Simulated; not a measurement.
# Lu2N6C3, r2SCAN: a self-consistent calculation at fixed positions

Program: an electronic-structure code (development build), plane waves with its own PAW datasets. The cell is disordered. It was generated, and needn't be a real material.

## Input

Lengths are in Å, energies in eV and positions fractional. Keys for the starting density, mixing and convergence are left out.

```yaml
crystal:
  lattice:
    - [6.030203, 0.386507, -0.232022]
    - [0.851778, 5.002984, -0.862754]
    - [-1.269454, -0.108967, 5.709823]
  atoms:
    - { symbol: Lu, position: [0.952895, 0.499734, 0.251056] }
    - { symbol: Lu, position: [0.039478, 0.87776, 0.845431] }
    - { symbol: "N", position: [0.394033, 0.761914, 0.587176] }
    - { symbol: "N", position: [0.783677, 0.20498, 0.500197] }
    - { symbol: "N", position: [0.25276, 0.340159, 0.675851] }
    - { symbol: "N", position: [0.635501, 0.887477, 0.482771] }
    - { symbol: "N", position: [0.706697, 0.53705, 0.74366] }
    - { symbol: "N", position: [0.572416, 0.172622, 0.169434] }
    - { symbol: C, position: [0.327915, 0.052204, 0.294124] }
    - { symbol: C, position: [0.529344, 0.772115, 0.996982] }
    - { symbol: C, position: [0.596266, 0.23402, 0.840655] }
kpoints:
  mp_grid: { grid: [3, 4, 3], shift: [0.0, 0.0, 0.5] }
magnetization:
  spin_polarized: false
scf:
  occupations: { method: fermi_dirac, width: 0.0186 }
  lower_state_search: "off"
hamiltonian:
  pseudopotentials: { kind: paw }
  xc: r2scan
basis:
  ecutwfc: 500
```

## Result

- Free energy: -32519.9100 eV per cell, -2956.3555 eV per atom (its zero depends on the PAW datasets)
- Energy extrapolated to zero smearing: -32519.9060 eV per cell
- Valence electrons: 92
- k-points at the start of the run: 19
- Spin: not polarised

Electrons near each atom are the smooth valence density's integral over a sphere (radii in Å: Lu 1.40, N 1.02, C 1.06). The spheres may overlap, only waves up to 11 Å⁻¹ are summed, and the values aren't ionic charges.

| Atom | Electrons |
|---|---|
| Lu 1 | 22.50 |
| Lu 2 | 22.53 |
| N 3 | 4.23 |
| N 4 | 4.33 |
| N 5 | 4.29 |
| N 6 | 4.34 |
| N 7 | 4.33 |
| N 8 | 4.31 |
| C 9 | 3.07 |
| C 10 | 3.09 |
| C 11 | 3.04 |

Long-wave Fourier components of the smooth valence density, as the integral over the cell of the density times exp(-iG·r), in electrons:

| h k l | d, Å | Re | Im |
|---|---|---|---|
| 1 0 0 | 5.742 | 23.5 | 7.17 |
| 0 0 1 | 5.576 | 3.63 | 2.31 |
| 0 1 0 | 4.934 | -1.87 | 9.96 |
| 1 0 -1 | 4.515 | 0.79 | 0.17 |
| 1 1 0 | 4.149 | -4.39 | 1.50 |
| 0 1 -1 | 4.048 | 18.2 | -14.4 |
| 1 1 -1 | 3.935 | 20.0 | -26.6 |
| 1 0 1 | 3.629 | 17.8 | -5.63 |
| 1 -1 0 | 3.436 | -13.2 | -18.0 |
| 0 1 1 | 3.421 | -6.41 | 26.8 |
| 1 -1 -1 | 2.940 | 1.58 | -42.1 |
| 1 1 1 | 2.937 | -0.92 | 36.0 |
| 1 -1 1 | 2.910 | 11.5 | 12.9 |
| 2 0 0 | 2.871 | 23.1 | -2.19 |

This state isn't known to be the ground state.
